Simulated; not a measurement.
# Na2H6O6Sn, PBE: a self-consistent calculation at fixed positions

Program: an electronic-structure code (development build), plane waves with its own PAW datasets. The cell is a crystal's, with a point defect. It was generated, and needn't be a real material.

## Input

Lengths are in Å, energies in eV and positions fractional. Keys for the starting density, mixing and convergence are left out.

```yaml
crystal:
  lattice:
    - [3.054773, 1.763503, 4.855975]
    - [-3.054679, 1.763503, 4.855916]
    - [4.7e-05, -3.52722, 4.856027]
  atoms:
    - { symbol: Na, position: [0.329637, 0.337918, 0.324496] }
    - { symbol: Na, position: [0.658354, 0.674489, 0.67516] }
    - { symbol: H, position: [0.423134, 0.169375, 0.855113] }
    - { symbol: O, position: [0.865581, 0.400118, 0.175297] }
    - { symbol: H, position: [0.180164, 0.847011, 0.409737] }
    - { symbol: H, position: [0.581291, 0.813643, 0.145] }
    - { symbol: H, position: [0.151205, 0.596733, 0.815387] }
    - { symbol: H, position: [0.821108, 0.128088, 0.593763] }
    - { symbol: Sn, position: [0.998233, 0.995977, 0.008787] }
    - { symbol: H, position: [0.367675, 0.073364, 0.799697] }
    - { symbol: O, position: [0.798699, 0.364221, 0.081874] }
    - { symbol: O, position: [0.084605, 0.785414, 0.372879] }
    - { symbol: O, position: [0.634799, 0.917687, 0.207002] }
    - { symbol: O, position: [0.215641, 0.63893, 0.911958] }
    - { symbol: O, position: [0.921802, 0.205102, 0.633644] }
kpoints:
  mp_grid: { grid: [4, 4, 4], shift: [0.0, 0.0, 0.0] }
magnetization:
  spin_polarized: false
scf:
  occupations: { method: fermi_dirac }
  lower_state_search: "off"
hamiltonian:
  pseudopotentials: { kind: paw }
  xc: pbe
basis:
  ecutwfc: 420
```

## Result

- Free energy: -12486.5140 eV per cell, -832.4343 eV per atom (its zero depends on the PAW datasets)
- Energy extrapolated to zero smearing: -12486.4443 eV per cell
- Valence electrons: 74
- k-points at the start of the run: 36
- Spin: not polarised

Electrons near each atom are the smooth valence density's integral over a sphere (radii in Å: Na 1.40, H 0.66, O 0.95, Sn 1.40). The spheres may overlap, only waves up to 11 Å⁻¹ are summed, and the values aren't ionic charges.

| Atom | Electrons |
|---|---|
| Na 1 | 8.29 |
| Na 2 | 8.30 |
| H 3 | 0.60 |
| O 4 | 7.10 |
| H 5 | 1.07 |
| H 6 | 0.81 |
| H 7 | 0.97 |
| H 8 | 0.83 |
| Sn 9 | 12.61 |
| H 10 | 0.65 |
| O 11 | 7.17 |
| O 12 | 5.84 |
| O 13 | 5.74 |
| O 14 | 5.81 |
| O 15 | 5.73 |

Long-wave Fourier components of the smooth valence density, as its integral over the cell times exp(-iG·r), in electrons:

| h k l | d, Å | Re | Im |
|---|---|---|---|
| 1 0 0 | 4.973 | 14.5 | 6.09 |
| 0 1 0 | 4.973 | 1.30 | 0.48 |
| 0 0 1 | 4.973 | 9.82 | -8.61 |
| 1 1 1 | 4.856 | 19.7 | 3.20 |
| 1 0 1 | 4.281 | 6.87 | 1.68 |
| 0 1 1 | 4.281 | -1.60 | -1.17 |
| 1 1 0 | 4.281 | 9.90 | -2.61 |
| 1 -1 0 | 3.055 | 4.88 | 4.29 |
| 1 0 -1 | 3.055 | 9.39 | 2.93 |
| 0 1 -1 | 3.055 | 10.1 | -0.47 |
| 1 1 2 | 3.000 | -6.33 | 3.14 |
| 2 1 1 | 3.000 | 0.77 | -6.78 |
| 1 2 1 | 3.000 | 3.16 | 7.08 |
| 1 -1 1 | 2.603 | -8.99 | 3.60 |

This state isn't known to be the ground state.
